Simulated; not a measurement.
# S4BiTl2Ta, r2SCAN: a self-consistent calculation at fixed positions

Program: an electronic-structure code (development build), plane waves with its own PAW datasets. The cell is a crystal's, with a point defect. It was generated, and needn't be a real material.

## Input

Lengths are in Å, energies in eV and positions fractional. Keys for the starting density, mixing and convergence are left out.

```yaml
crystal:
  lattice:
    - [-3.662822, 4.003896, 3.629517]
    - [3.915691, -4.092523, 3.971012]
    - [3.578432, 4.008133, -3.718144]
  atoms:
    - { symbol: S, position: [0.389172, 0.365327, 0.349518] }
    - { symbol: S, position: [0.65224, 0.038298, 0.00809] }
    - { symbol: S, position: [0.004533, 0.998621, 0.631932] }
    - { symbol: S, position: [0.02194, 0.650508, 0.987163] }
    - { symbol: Bi, position: [0.00792, 0.506545, 0.4888] }
    - { symbol: Tl, position: [0.537527, 0.014137, 0.523472] }
    - { symbol: Tl, position: [0.508809, 0.512489, 0.99709] }
    - { symbol: Ta, position: [0.990118, 0.00074, 0.024999] }
kpoints:
  mp_grid: { grid: [4, 3, 4], shift: [0.5, 0.5, 0.5] }
magnetization:
  spin_polarized: false
scf:
  occupations: { method: fermi_dirac }
  lower_state_search: "off"
hamiltonian:
  pseudopotentials: { kind: paw }
  xc: r2scan
basis:
  ecutwfc: 500
```

## Result

- Free energy: -48898.8900 eV per cell, -6112.3613 eV per atom (its zero depends on the PAW datasets)
- Energy extrapolated to zero smearing: -48898.8153 eV per cell
- Valence electrons: 78
- k-points at the start of the run: 24
- Spin: not polarised

Electrons near each atom are the smooth valence density's integral over a sphere (radii in Å: S 1.32, Bi 1.40, Tl 1.40, Ta 1.40). The spheres may overlap, only waves up to 11 Å⁻¹ are summed, and the values aren't ionic charges.

| Atom | Electrons |
|---|---|
| S 1 | 5.21 |
| S 2 | 5.34 |
| S 3 | 5.17 |
| S 4 | 5.25 |
| Bi 5 | 12.58 |
| Tl 6 | 11.16 |
| Tl 7 | 11.16 |
| Ta 8 | 11.03 |

Long-wave Fourier components of the smooth valence density, as its integral over the cell times exp(-iG·r), in electrons:

| h k l | d, Å | Re | Im |
|---|---|---|---|
| 0 1 -1 | 5.568 | 4.89 | -0.23 |
| 1 -1 0 | 5.524 | 0.88 | 1.34 |
| 0 1 0 | 5.513 | 1.65 | -0.48 |
| 1 0 0 | 5.449 | 4.53 | 3.04 |
| 0 0 1 | 5.411 | 1.64 | -0.88 |
| 1 0 -1 | 5.158 | 1.02 | 1.52 |
| 1 -1 1 | 4.005 | 25.4 | -2.41 |
| 1 1 -1 | 3.793 | 25.8 | -0.71 |
| 1 -1 -1 | 3.740 | 24.7 | 1.48 |
| 1 -2 1 | 3.289 | -3.94 | 2.84 |
| 0 2 -1 | 3.225 | -4.07 | -7.01 |
| 1 -2 0 | 3.200 | -1.35 | 7.01 |
| 1 0 1 | 3.193 | -2.76 | 4.19 |
| 0 1 -2 | 3.164 | -1.84 | 13.5 |

This state isn't known to be the ground state.
